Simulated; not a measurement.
# Rh3Th, PBEsol with spin-orbit coupling: a self-consistent calculation at fixed positions

Program: an electronic-structure code (development build), plane waves with its own PAW datasets. The cell matches entry 1522560 of the Crystallography Open Database, at 1.045 times its volume per atom.

## Input

Lengths are in Å, energies in eV and positions fractional. Keys for the starting density, mixing and convergence are left out.

```yaml
crystal:
  lattice:
    - [4.2073562, 0.0, 0.0]
    - [0.0, 4.2073562, 0.0]
    - [0.0, 0.0, 4.2073562]
  atoms:
    - { symbol: Rh, position: [0.0, 0.5, 0.5], spin: 1, spin_axis: [0.0, 0.0, 1.0] }
    - { symbol: Rh, position: [0.5, 0.0, 0.5], spin: 1, spin_axis: [0.0, 0.0, 1.0] }
    - { symbol: Rh, position: [0.5, 0.5, 0.0], spin: 1, spin_axis: [0.0, 0.0, 1.0] }
    - { symbol: Th, position: [0.0, 0.0, 0.0] }
kpoints:
  mp_grid: { grid: [4, 4, 4], shift: [0.5, 0.5, 0.5] }
magnetization:
  noncollinear: true
  spin_orbit: true
scf:
  occupations: { method: fermi_dirac }
hamiltonian:
  pseudopotentials: { kind: paw_fr }
  xc: pbesol
basis:
  ecutwfc: 420
```

## Result

- Free energy: -32151.6779 eV per cell, -8037.9195 eV per atom (its zero depends on the PAW datasets)
- Energy extrapolated to zero smearing: -32151.5700 eV per cell
- Valence electrons: 63
- k-points at the start of the run: 6
- Spin: spinor wavefunctions, with every site's spin moment under 0.01 μB

Electrons near each atom are the smooth valence density's integral over a sphere (radii in Å: Rh 1.40, Th 1.40). The spheres may overlap, only waves up to 11 Å⁻¹ are summed, and the values aren't ionic charges.

| Atom | Electrons |
|---|---|
| Rh 1 | 16.17 |
| Rh 2 | 16.17 |
| Rh 3 | 16.17 |
| Th 4 | 8.70 |

Long-wave Fourier components of the smooth valence density, as its integral over the cell times exp(-iG·r), in electrons:

| h k l | d, Å | Re | Im |
|---|---|---|---|
| 0 0 1 | 4.207 | -6.77 | 0.00 |
| 0 1 0 | 4.207 | -6.77 | 0.00 |
| 1 0 0 | 4.207 | -6.77 | 0.00 |
| 0 1 1 | 2.975 | -6.84 | 0.00 |
| 0 1 -1 | 2.975 | -6.84 | 0.00 |
| 1 0 1 | 2.975 | -6.84 | 0.00 |
| 1 0 -1 | 2.975 | -6.84 | 0.00 |
| 1 1 0 | 2.975 | -6.84 | 0.00 |
| 1 -1 0 | 2.975 | -6.84 | 0.00 |
| 1 1 1 | 2.429 | 28.1 | 0.00 |
| 1 1 -1 | 2.429 | 28.1 | 0.00 |
| 1 -1 1 | 2.429 | 28.1 | 0.00 |
| 1 -1 -1 | 2.429 | 28.1 | 0.00 |
| 0 0 2 | 2.104 | 22.8 | 0.00 |

This state isn't known to be the ground state.
